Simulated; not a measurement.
# Te10Zr2, r2SCAN: a self-consistent calculation at fixed positions

Program: an electronic-structure code (development build), plane waves with its own PAW datasets. The cell is a known structure type with other elements put in, at an estimated volume. It was generated, and needn't be a real material.

## Input

Lengths are in Å, energies in eV and positions fractional. Keys for the starting density, mixing and convergence are left out.

```yaml
crystal:
  lattice:
    - [4.011304, 0.0, 0.0]
    - [2.005652, -7.313467, 0.0]
    - [0.0, 0.0, -13.857839]
  atoms:
    - { symbol: Te, position: [0.6635, 0.673, 0.75] }
    - { symbol: Te, position: [0.3365, 0.327, 0.25] }
    - { symbol: Te, position: [0.2099, 0.5802, 0.5647] }
    - { symbol: Te, position: [0.7901, 0.4198, 0.0647] }
    - { symbol: Te, position: [0.7901, 0.4198, 0.4353] }
    - { symbol: Te, position: [0.2099, 0.5802, 0.9353] }
    - { symbol: Zr, position: [0.3143, 0.3714, 0.75] }
    - { symbol: Zr, position: [0.6857, 0.6286, 0.25] }
    - { symbol: Te, position: [0.9299, 0.1402, 0.8506] }
    - { symbol: Te, position: [0.0701, 0.8598, 0.3506] }
    - { symbol: Te, position: [0.0701, 0.8598, 0.1494] }
    - { symbol: Te, position: [0.9299, 0.1402, 0.6494] }
kpoints:
  mp_grid: { grid: [5, 3, 2], shift: [0.0, 0.0, 0.0] }
magnetization:
  spin_polarized: false
scf:
  occupations: { method: methfessel_paxton, width: 0.1414 }
  lower_state_search: "off"
hamiltonian:
  pseudopotentials: { kind: paw }
  xc: r2scan
basis:
  ecutwfc: 500
```

## Result

- Free energy: -78345.2347 eV per cell, -6528.7696 eV per atom (its zero depends on the PAW datasets)
- Energy extrapolated to zero smearing: -78345.2362 eV per cell
- Valence electrons: 184
- k-points at the start of the run: 16
- Spin: not polarised

Electrons near each atom are the smooth valence density's integral over a sphere (radii in Å: Te 1.40, Zr 1.40). The spheres may overlap, only waves up to 11 Å⁻¹ are summed, and the values aren't ionic charges.

| Atom | Electrons |
|---|---|
| Te 1 | 14.11 |
| Te 2 | 14.11 |
| Te 3 | 14.03 |
| Te 4 | 14.03 |
| Te 5 | 14.03 |
| Te 6 | 14.03 |
| Zr 7 | 9.94 |
| Zr 8 | 9.94 |
| Te 9 | 14.11 |
| Te 10 | 14.11 |
| Te 11 | 14.11 |
| Te 12 | 14.11 |

Long-wave Fourier components of the smooth valence density, as its integral over the cell times exp(-iG·r), in electrons:

| h k l | d, Å | Re | Im |
|---|---|---|---|
| 0 1 0 | 7.314 | -41.3 | 0.00 |
| 0 0 2 | 6.929 | -27.1 | 0.00 |
| 0 1 1 | 6.468 | 13.8 | 0.00 |
| 0 1 -1 | 6.468 | -13.8 | 0.00 |
| 0 1 2 | 5.030 | -16.4 | 0.00 |
| 0 1 -2 | 5.030 | -16.4 | 0.00 |
| 0 1 3 | 3.905 | -0.07 | 0.00 |
| 0 1 -3 | 3.905 | 0.07 | 0.00 |
| 1 0 0 | 3.869 | 34.4 | 0.00 |
| 1 1 0 | 3.869 | 34.4 | 0.00 |
| 1 0 1 | 3.726 | -3.86 | 0.00 |
| 1 0 -1 | 3.726 | 3.86 | 0.00 |
| 1 1 1 | 3.726 | 3.86 | 0.00 |
| 1 1 -1 | 3.726 | -3.86 | 0.00 |

This state isn't known to be the ground state.
